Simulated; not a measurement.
# AgMn2Si, a composed functional: a self-consistent calculation at fixed positions

Program: an electronic-structure code (development build), plane waves with its own PAW datasets. The system is an isolated atom, molecule or cluster in a periodic box.

## Input

Lengths are in Å, energies in eV and positions fractional. Keys for the starting density, mixing and convergence are left out.

```yaml
crystal:
  lattice:
    - [11.908141, 0.0, 0.0]
    - [0.0, 13.204355, 0.0]
    - [0.0, 0.0, 13.385379]
  atoms:
    - { symbol: Ag, position: [0.487518487, 0.605222359, 0.601189457] }
    - { symbol: Mn, position: [0.562250402, 0.601802216, 0.389438642], spin: 4.5 }
    - { symbol: Mn, position: [0.450142151, 0.439499081, 0.453011023], spin: 4.5 }
    - { symbol: Si, position: [0.437749598, 0.394777641, 0.610561358] }
kpoints:
  mp_grid: { grid: [1, 1, 1], shift: [0.0, 0.0, 0.0] }
magnetization:
  spin_polarized: true
scf:
  occupations: { method: cold, width: 0.075 }
hamiltonian:
  pseudopotentials: { kind: paw }
  xc: { exchange: r2scan, correlation: pbesol }
basis:
  ecutwfc: 500
```

## Result

- Free energy: -16060.4599 eV per cell, -4015.1150 eV per atom (its zero depends on the PAW datasets)
- Energy extrapolated to zero smearing: -16060.4599 eV per cell
- Valence electrons: 53
- k-points at the start of the run: 1
- Spin: collinear
- Total spin moment of the cell: about 9.0 μB

Electrons near each atom are the smooth valence density's integral over a sphere (radii in Å: Ag 1.40, Mn 1.40, Si 1.40). The spheres may overlap, only waves up to 11 Å⁻¹ are summed, and the values aren't ionic charges. The spin moments are the program's own, from other spheres that don't overlap.

| Atom | Electrons | Spin moment, μB |
|---|---|---|
| Ag 1 | 17.91 | 0.04 |
| Mn 2 | 13.66 | 4.62 |
| Mn 3 | 14.09 | 3.73 |
| Si 4 | 3.04 | -0.28 |

Long-wave Fourier components of the smooth valence density, as its integral over the cell times exp(-iG·r), in electrons:

| h k l | d, Å | Re | Im |
|---|---|---|---|
| 0 0 1 | 13.385 | -43.0 | 0.01 |
| 0 1 0 | 13.204 | -42.9 | 12.2 |
| 1 0 0 | 11.908 | -49.1 | -1.86 |
| 0 1 1 | 9.400 | 34.0 | -7.90 |
| 0 1 -1 | 9.400 | 36.3 | -9.41 |
| 1 0 1 | 8.897 | 43.9 | 1.71 |
| 1 0 -1 | 8.897 | 36.0 | 2.77 |
| 1 1 0 | 8.843 | 35.0 | -9.76 |
| 1 -1 0 | 8.843 | 44.6 | 13.6 |
| 1 1 1 | 7.378 | -30.0 | 8.32 |
| 1 1 -1 | 7.378 | -27.6 | 3.96 |
| 1 -1 1 | 7.378 | -41.0 | -13.4 |
| 1 -1 -1 | 7.378 | -32.0 | -7.80 |
| 0 0 2 | 6.693 | 19.6 | 1.18 |

This state isn't known to be the ground state.
